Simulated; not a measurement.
# Na9O3Br3Pb9Y3, r2SCAN: a self-consistent calculation at fixed positions

Program: an electronic-structure code (development build), plane waves with its own PAW datasets. The cell is a stack of two films. It was generated, and needn't be a real material.

## Input

Lengths are in Å, energies in eV and positions fractional. Keys for the starting density, mixing and convergence are left out.

```yaml
crystal:
  lattice:
    - [4.690662, 0.072353, 0.001084]
    - [-0.072353, -4.942697, -0.08551]
    - [0.006615, 0.521884, 28.496811]
  atoms:
    - { symbol: Na, position: [0.866553, 0.267958, 0.120569] }
    - { symbol: Na, position: [0.863444, 0.217274, 0.267703] }
    - { symbol: Na, position: [0.861826, 0.261578, 0.424243] }
    - { symbol: Na, position: [0.826145, 0.718083, 0.041077] }
    - { symbol: Na, position: [0.841158, 0.733365, 0.187389] }
    - { symbol: Na, position: [0.802306, 0.76435, 0.343286] }
    - { symbol: Na, position: [0.432961, 0.752499, 0.109952] }
    - { symbol: Na, position: [0.334626, 0.696644, 0.261214] }
    - { symbol: Na, position: [0.399145, 0.763346, 0.416983] }
    - { symbol: O, position: [0.898552, 0.764198, 0.122952] }
    - { symbol: O, position: [0.835851, 0.72973, 0.267002] }
    - { symbol: O, position: [0.861934, 0.788547, 0.415313] }
    - { symbol: Br, position: [0.333593, 0.295528, 0.036729] }
    - { symbol: Br, position: [0.366106, 0.267181, 0.182863] }
    - { symbol: Br, position: [0.34402, 0.298294, 0.343112] }
    - { symbol: Pb, position: [0.895965, 0.680992, 0.498495] }
    - { symbol: Pb, position: [0.900945, 0.61221, 0.676732] }
    - { symbol: Pb, position: [0.900318, 0.629419, 0.851967] }
    - { symbol: Pb, position: [0.358558, 0.113019, 0.519058] }
    - { symbol: Pb, position: [0.4376, 0.128619, 0.692487] }
    - { symbol: Pb, position: [0.439306, 0.124403, 0.855253] }
    - { symbol: Pb, position: [0.887168, 0.191087, 0.599855] }
    - { symbol: Pb, position: [0.934601, 0.07682, 0.768668] }
    - { symbol: Pb, position: [0.929006, 0.14405, 0.952908] }
    - { symbol: "Y", position: [0.405938, 0.613406, 0.593799] }
    - { symbol: "Y", position: [0.410075, 0.631269, 0.775215] }
    - { symbol: "Y", position: [0.412379, 0.67194, 0.95369] }
kpoints:
  mp_grid: { grid: [4, 4, 1], shift: [0.0, 0.0, 0.5] }
magnetization:
  spin_polarized: false
scf:
  occupations: { method: fermi_dirac, width: 0.025 }
  lower_state_search: "off"
hamiltonian:
  pseudopotentials: { kind: paw }
  xc: r2scan
basis:
  ecutwfc: 500
```

## Result

- Free energy: -142363.4270 eV per cell, -5272.7195 eV per atom (its zero depends on the PAW datasets)
- Energy extrapolated to zero smearing: -142363.4216 eV per cell
- Valence electrons: 279
- k-points at the start of the run: 10
- Spin: not polarised

Electrons near each atom are the smooth valence density's integral over a sphere (radii in Å: Na 1.40, O 0.95, Br 1.40, Pb 1.40, Y 1.40). The spheres may overlap, only waves up to 11 Å⁻¹ are summed, and the values aren't ionic charges.

| Atom | Electrons |
|---|---|
| Na 1 | 8.28 |
| Na 2 | 8.24 |
| Na 3 | 8.29 |
| Na 4 | 8.34 |
| Na 5 | 8.82 |
| Na 6 | 8.54 |
| Na 7 | 8.36 |
| Na 8 | 8.32 |
| Na 9 | 8.38 |
| O 10 | 5.64 |
| O 11 | 5.60 |
| O 12 | 5.60 |
| Br 13 | 6.11 |
| Br 14 | 6.12 |
| Br 15 | 6.10 |
| Pb 16 | 12.00 |
| Pb 17 | 12.08 |
| Pb 18 | 12.07 |
| Pb 19 | 12.11 |
| Pb 20 | 12.06 |
| Pb 21 | 12.03 |
| Pb 22 | 12.13 |
| Pb 23 | 12.12 |
| Pb 24 | 12.06 |
| Y 25 | 8.78 |
| Y 26 | 8.80 |
| Y 27 | 8.71 |

Long-wave Fourier components of the smooth valence density, as its integral over the cell times exp(-iG·r), in electrons:

| h k l | d, Å | Re | Im |
|---|---|---|---|
| 0 0 1 | 28.483 | -7.73 | 11.8 |
| 0 0 2 | 14.242 | -5.25 | -2.67 |
| 0 0 3 | 9.495 | -10.2 | -2.70 |
| 0 0 4 | 7.121 | -3.20 | 0.87 |
| 0 0 5 | 5.697 | -5.96 | -3.90 |
| 0 1 0 | 4.939 | 2.58 | 21.4 |
| 0 1 -1 | 4.895 | -24.1 | -7.43 |
| 0 1 1 | 4.837 | 20.7 | 9.81 |
| 0 0 6 | 4.747 | -3.88 | 14.4 |
| 0 1 -2 | 4.718 | 6.77 | -9.00 |
| 1 0 0 | 4.689 | 18.2 | 30.1 |
| 1 0 -1 | 4.627 | -13.2 | 6.54 |
| 1 0 1 | 4.627 | 11.6 | -5.76 |
| 0 1 2 | 4.615 | -4.16 | 4.58 |

This state isn't known to be the ground state.
